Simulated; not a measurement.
# K4HgP2, a composed functional: a self-consistent calculation at fixed positions

Program: an electronic-structure code (development build), plane waves with its own PAW datasets. The cell is strained, with displaced atoms. It was generated, and needn't be a real material.

## Input

Lengths are in Å, energies in eV and positions fractional. Keys for the starting density, mixing and convergence are left out.

```yaml
crystal:
  lattice:
    - [2.845061, 4.841748, 0.136063]
    - [-2.779039, 4.80363, 0.108771]
    - [0.021268, -2.990981, 8.625759]
  atoms:
    - { symbol: K, position: [0.368843, 0.403044, 0.192579] }
    - { symbol: K, position: [0.654822, 0.537917, 0.83637] }
    - { symbol: Hg, position: [0.970471, 0.930421, 0.987847] }
    - { symbol: P, position: [0.099001, 0.070719, 0.274667] }
    - { symbol: P, position: [0.878884, 0.884551, 0.719186] }
    - { symbol: K, position: [0.191109, 0.215841, 0.633731] }
    - { symbol: K, position: [0.802358, 0.7968, 0.386681] }
kpoints:
  mp_grid: { grid: [2, 2, 1], shift: [0, 0, 0] }
magnetization:
  spin_polarized: false
scf:
  occupations: { method: fermi_dirac }
hamiltonian:
  pseudopotentials: { kind: paw }
  xc:
    exchange: pbe
    correlation: pbe
    exx: { coeff: 0.328, omega: 0.187 }
total_charge: 1
basis:
  ecutwfc: 420
```

## Result

The hybrid ran on the mesh above. Its free energy and density were then corrected to a 4×4×2 mesh, by adding the change that a PBE run showed between the two meshes.

- Free energy: -21492.5524 eV per cell, -3070.3646 eV per atom (its zero depends on the PAW datasets)
- Valence electrons: 65
- k-points at the start of the run: 4
- Spin: not polarised

Electrons near each atom are the smooth valence density's integral over a sphere (radii in Å: K 1.40, Hg 1.40, P 1.39). The spheres may overlap, only waves up to 11 Å⁻¹ are summed, and the values aren't ionic charges.

| Atom | Electrons |
|---|---|
| K 1 | 7.83 |
| K 2 | 7.83 |
| Hg 3 | 18.69 |
| P 4 | 4.23 |
| P 5 | 4.41 |
| K 6 | 7.84 |
| K 7 | 7.85 |

Long-wave Fourier components of the smooth valence density, as its integral over the cell times exp(-iG·r), in electrons:

| h k l | d, Å | Re | Im |
|---|---|---|---|
| 0 0 1 | 8.699 | 12.5 | 1.50 |
| 1 0 0 | 4.831 | 17.9 | 4.16 |
| 0 1 0 | 4.763 | 11.9 | 5.37 |
| 1 1 -1 | 4.695 | 12.5 | 7.71 |
| 1 1 0 | 4.596 | 7.27 | 10.4 |
| 1 0 -1 | 4.525 | 13.0 | 1.01 |
| 0 1 -1 | 4.503 | 5.89 | 5.55 |
| 0 0 2 | 4.349 | 1.49 | 3.54 |
| 1 0 1 | 3.976 | 3.19 | 5.27 |
| 0 1 1 | 3.914 | 5.82 | 5.17 |
| 1 1 -2 | 3.784 | 5.94 | 3.56 |
| 1 1 1 | 3.634 | 29.0 | 7.36 |
| 0 1 -2 | 3.514 | 29.4 | 8.11 |
| 1 0 -2 | 3.508 | 31.5 | 3.16 |

This state isn't known to be the ground state.
